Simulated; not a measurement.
# Ru2YSiB, r2SCAN: a self-consistent calculation at fixed positions

Program: an electronic-structure code (development build), plane waves with its own PAW datasets. The cell is a crystal's, with a point defect. It was generated, and needn't be a real material.

## Input

Lengths are in Å, energies in eV and positions fractional. Keys for the starting density, mixing and convergence are left out.

```yaml
crystal:
  lattice:
    - [0.032549, 4.010544, -0.009162]
    - [4.068977, 0.032549, -0.011344]
    - [2.063837, 2.032106, -4.703486]
  atoms:
    - { symbol: Ru, position: [0.701133, 0.23703, 0.532354] }
    - { symbol: Ru, position: [0.260525, 0.735477, 0.45284] }
    - { symbol: "Y", position: [0.977387, 0.040869, 0.008313] }
    - { symbol: Si, position: [0.351774, 0.433261, 0.243095] }
    - { symbol: B, position: [0.641159, 0.560399, 0.776973] }
kpoints:
  mp_grid: { grid: [5, 5, 4], shift: [0.5, 0.5, 0.5] }
magnetization:
  spin_polarized: false
scf:
  occupations: { method: fermi_dirac }
  lower_state_search: "off"
hamiltonian:
  pseudopotentials: { kind: paw }
  xc: r2scan
basis:
  ecutwfc: 500
```

## Result

- Free energy: -16437.5351 eV per cell, -3287.5070 eV per atom (its zero depends on the PAW datasets)
- Energy extrapolated to zero smearing: -16437.4872 eV per cell
- Valence electrons: 50
- k-points at the start of the run: 50
- Spin: not polarised

Electrons near each atom are the smooth valence density's integral over a sphere (radii in Å: Ru 1.40, Y 1.40, Si 1.40, B 1.15). The spheres may overlap, only waves up to 11 Å⁻¹ are summed, and the values aren't ionic charges.

| Atom | Electrons |
|---|---|
| Ru 1 | 15.38 |
| Ru 2 | 15.67 |
| Y 3 | 8.94 |
| Si 4 | 4.80 |
| B 5 | 2.68 |

Long-wave Fourier components of the smooth valence density, as its integral over the cell times exp(-iG·r), in electrons:

| h k l | d, Å | Re | Im |
|---|---|---|---|
| 0 0 1 | 4.693 | -16.8 | -1.90 |
| 0 1 1 | 3.740 | 10.4 | -1.21 |
| 0 1 0 | 3.725 | 2.87 | -1.72 |
| 1 0 1 | 3.694 | 1.94 | 0.48 |
| 1 0 0 | 3.682 | -0.01 | 0.38 |
| 1 1 1 | 2.879 | -10.9 | -5.59 |
| 1 -1 0 | 2.833 | -11.6 | 1.17 |
| 0 1 2 | 2.487 | -2.54 | -3.30 |
| 0 1 -1 | 2.474 | 0.56 | -0.57 |
| 1 0 2 | 2.472 | 9.38 | 0.74 |
| 1 1 2 | 2.462 | 18.0 | 3.99 |
| 1 0 -1 | 2.462 | 11.6 | 1.68 |
| 1 1 0 | 2.446 | 19.3 | 2.28 |
| 1 -1 -1 | 2.426 | 16.8 | 1.03 |

This state isn't known to be the ground state.
